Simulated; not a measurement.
# LuSe2Na, r2SCAN: a self-consistent calculation at fixed positions

Program: an electronic-structure code (development build), plane waves with its own PAW datasets. The cell is a known structure type with other elements put in, at an estimated volume. It was generated, and needn't be a real material.

## Input

Lengths are in Å, energies in eV and positions fractional. Keys for the starting density, mixing and convergence are left out.

```yaml
crystal:
  lattice:
    - [2.014378, 3.489005, 0.0]
    - [-2.014378, 3.489005, 0.0]
    - [0.0, -2.326, 6.807627]
  atoms:
    - { symbol: Lu, position: [0.0, 0.0, 0.0], spin: 0.25 }
    - { symbol: Se, position: [0.25716, 0.25716, 0.77148], spin: 0.25 }
    - { symbol: Se, position: [0.74284, 0.74284, 0.22852], spin: 0.25 }
    - { symbol: Na, position: [0.5, 0.5, 0.5], spin: 0.25 }
kpoints:
  mp_grid: { grid: [5, 5, 3], shift: [0.5, 0.5, 0.0] }
magnetization:
  spin_polarized: true
scf:
  occupations: { method: fermi_dirac, width: 0.0212 }
hamiltonian:
  pseudopotentials: { kind: paw }
  xc: r2scan
basis:
  ecutwfc: 500
total_charge: -1.0
```

## Result

- Free energy: -27185.1722 eV per cell, -6796.2931 eV per atom (its zero depends on the PAW datasets)
- Energy extrapolated to zero smearing: -27185.1713 eV per cell
- Valence electrons: 67
- k-points at the start of the run: 24
- Spin: collinear, with every site's spin moment under 0.01 μB

Electrons near each atom are the smooth valence density's integral over a sphere (radii in Å: Lu 1.40, Se 1.40, Na 1.40). The spheres may overlap, only waves up to 11 Å⁻¹ are summed, and the values aren't ionic charges.

| Atom | Electrons |
|---|---|
| Lu 1 | 23.01 |
| Se 2 | 15.30 |
| Se 3 | 15.30 |
| Na 4 | 8.27 |

Long-wave Fourier components of the smooth valence density, as its integral over the cell times exp(-iG·r), in electrons:

| h k l | d, Å | Re | Im |
|---|---|---|---|
| 0 0 1 | 6.808 | 18.6 | 0.00 |
| 1 0 0 | 3.439 | 10.5 | 0.00 |
| 0 1 0 | 3.439 | 10.5 | 0.00 |
| 1 1 -1 | 3.439 | 10.5 | 0.00 |
| 0 0 2 | 3.404 | 2.47 | 0.00 |
| 1 0 -1 | 3.302 | 1.82 | 0.00 |
| 0 1 -1 | 3.302 | 1.82 | 0.00 |
| 1 1 0 | 3.302 | 1.81 | 0.00 |
| 1 0 1 | 2.881 | 44.3 | 0.00 |
| 0 1 1 | 2.881 | 44.3 | 0.00 |
| 1 1 -2 | 2.881 | 44.2 | 0.00 |
| 0 1 -2 | 2.653 | 5.18 | 0.00 |
| 1 0 -2 | 2.653 | 5.18 | 0.00 |
| 1 1 1 | 2.653 | 5.18 | 0.00 |

This state isn't known to be the ground state.
